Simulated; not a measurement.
# SNd, PBEsol with spin-orbit coupling: a self-consistent calculation at fixed positions

Program: an electronic-structure code (development build), plane waves with its own PAW datasets. The cell is a known structure type with other elements put in, at an estimated volume. It was generated, and needn't be a real material.

## Input

Lengths are in Å, energies in eV and positions fractional. Keys for the starting density, mixing and convergence are left out.

```yaml
crystal:
  lattice:
    - [0.0, 2.789485, 2.789485]
    - [2.789485, 0.0, 2.789485]
    - [2.789485, 2.789485, 0.0]
  atoms:
    - { symbol: S, position: [0.0, 0.0, 0.0] }
    - { symbol: Nd, position: [0.5, 0.5, 0.5], spin: 3, spin_axis: [-0.06874, 0.48002, 0.87456] }
kpoints:
  mp_grid: { grid: [6, 6, 6], shift: [0.0, 0.0, 0.0] }
magnetization:
  noncollinear: true
  spin_orbit: true
scf:
  occupations: { method: fermi_dirac }
hamiltonian:
  pseudopotentials: { kind: paw_fr }
  xc: pbesol
basis:
  ecutwfc: 420
```

## Result

- Free energy: -8132.0406 eV per cell, -4066.0203 eV per atom (its zero depends on the PAW datasets)
- Energy extrapolated to zero smearing: -8131.9303 eV per cell
- Valence electrons: 20
- k-points at the start of the run: 112
- Spin: spinor wavefunctions
- Total spin moment of the cell: about (-2.0, 2.0, 1.9) μB

Electrons near each atom are the smooth valence density's integral over a sphere (radii in Å: S 1.32, Nd 1.40). The spheres may overlap, only waves up to 11 Å⁻¹ are summed, and the values aren't ionic charges. The spin moments are the program's own, under a smooth weight round each atom that overlaps its neighbours', so an atom can show some of a neighbour's spin and they needn't add up to the total.

| Atom | Electrons | Spin moment (x, y, z), μB |
|---|---|---|
| S 1 | 5.51 | 0.00, 0.00, 0.00 |
| Nd 2 | 11.68 | -1.75, 1.73, 1.70 |

Long-wave Fourier components of the smooth valence density, as its integral over the cell times exp(-iG·r), in electrons:

| h k l | d, Å | Re | Im |
|---|---|---|---|
| 1 1 1 | 3.221 | -4.21 | 0.00 |
| 0 0 1 | 3.221 | -4.21 | 0.00 |
| 0 1 0 | 3.221 | -4.21 | 0.00 |
| 1 0 0 | 3.221 | -4.21 | 0.00 |
| 0 1 1 | 2.789 | 8.30 | 0.00 |
| 1 0 1 | 2.789 | 8.30 | 0.00 |
| 1 1 0 | 2.789 | 8.30 | 0.00 |
| 1 1 2 | 1.972 | 3.82 | 0.00 |
| 1 -1 0 | 1.972 | 3.82 | 0.00 |
| 0 1 -1 | 1.972 | 3.82 | 0.00 |
| 1 0 -1 | 1.972 | 3.82 | 0.00 |
| 1 2 1 | 1.972 | 3.82 | 0.00 |
| 2 1 1 | 1.972 | 3.82 | 0.00 |
| 0 2 1 | 1.682 | -1.66 | 0.00 |

This state isn't known to be the ground state. An open f shell has many self-consistent states, and a run often ends in a higher one.
